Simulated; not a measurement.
# O8Mg2Na4Si2, PBE: a self-consistent calculation at fixed positions

Program: an electronic-structure code (development build), plane waves with its own PAW datasets. The cell is strained, with displaced atoms. It was generated, and needn't be a real material.

## Input

Lengths are in Å, energies in eV and positions fractional. Keys for the starting density, mixing and convergence are left out.

```yaml
crystal:
  lattice:
    - [6.895712, -0.01065, 0.019808]
    - [-0.008326, 5.614661, -0.012039]
    - [0.017556, -0.011552, 5.194855]
  atoms:
    - { symbol: O, position: [0.718158, 0.600527, 0.43721] }
    - { symbol: O, position: [0.208534, 0.377378, 0.946038] }
    - { symbol: O, position: [0.264853, 0.708106, 0.295711] }
    - { symbol: O, position: [0.77655, 0.292616, 0.81526] }
    - { symbol: Mg, position: [0.002867, 0.196295, 0.990237] }
    - { symbol: Mg, position: [0.508743, 0.813073, 0.495038] }
    - { symbol: O, position: [0.918957, 0.20252, 0.388131] }
    - { symbol: O, position: [0.432048, 0.78128, 0.85305] }
    - { symbol: O, position: [0.566674, 0.154891, 0.402155] }
    - { symbol: O, position: [0.049526, 0.844565, 0.922429] }
    - { symbol: Na, position: [0.486718, 0.169643, 0.003249] }
    - { symbol: Na, position: [0.985417, 0.801202, 0.510739] }
    - { symbol: Na, position: [0.738897, 0.675804, 0.008284] }
    - { symbol: Na, position: [0.243088, 0.347591, 0.484039] }
    - { symbol: Si, position: [0.250133, 0.664863, 0.01309] }
    - { symbol: Si, position: [0.729224, 0.306408, 0.5176] }
kpoints:
  mp_grid: { grid: [3, 3, 4], shift: [0.5, 0.0, 0.0] }
magnetization:
  spin_polarized: false
scf:
  occupations: { method: cold, width: 0.0639 }
  lower_state_search: "off"
hamiltonian:
  pseudopotentials: { kind: paw }
  xc: pbe
basis:
  ecutwfc: 420
```

## Result

- Free energy: -15621.5414 eV per cell, -976.3463 eV per atom (its zero depends on the PAW datasets)
- Energy extrapolated to zero smearing: -15621.5414 eV per cell
- Valence electrons: 112
- k-points at the start of the run: 19
- Spin: not polarised

Electrons near each atom are the smooth valence density's integral over a sphere (radii in Å: O 0.95, Mg 1.40, Na 1.40, Si 1.40). The spheres may overlap, only waves up to 11 Å⁻¹ are summed, and the values aren't ionic charges.

| Atom | Electrons |
|---|---|
| O 1 | 5.83 |
| O 2 | 5.88 |
| O 3 | 5.96 |
| O 4 | 5.91 |
| Mg 5 | 10.16 |
| Mg 6 | 9.82 |
| O 7 | 5.87 |
| O 8 | 5.85 |
| O 9 | 5.93 |
| O 10 | 5.75 |
| Na 11 | 8.53 |
| Na 12 | 8.54 |
| Na 13 | 8.43 |
| Na 14 | 8.38 |
| Si 15 | 7.27 |
| Si 16 | 7.98 |

Long-wave Fourier components of the smooth valence density, as the integral over the cell of the density times exp(-iG·r), in electrons:

| h k l | d, Å | Re | Im |
|---|---|---|---|
| 1 0 0 | 6.896 | 0.32 | 1.48 |
| 0 1 0 | 5.615 | -0.25 | 0.38 |
| 0 0 1 | 5.195 | 0.28 | -0.79 |
| 1 -1 0 | 4.360 | -1.61 | 7.25 |
| 1 1 0 | 4.348 | -0.80 | -4.51 |
| 1 0 1 | 4.162 | 3.78 | -1.54 |
| 1 0 -1 | 4.137 | 6.73 | -5.11 |
| 0 1 -1 | 3.821 | 1.18 | -8.68 |
| 0 1 1 | 3.805 | 1.36 | -7.36 |
| 2 0 0 | 3.448 | 7.13 | -0.98 |
| 1 -1 1 | 3.352 | 2.90 | -2.43 |
| 1 1 1 | 3.335 | 3.56 | -2.80 |
| 1 1 -1 | 3.333 | -3.11 | -4.96 |
| 1 -1 -1 | 3.328 | 1.70 | -3.08 |

This state isn't known to be the ground state.
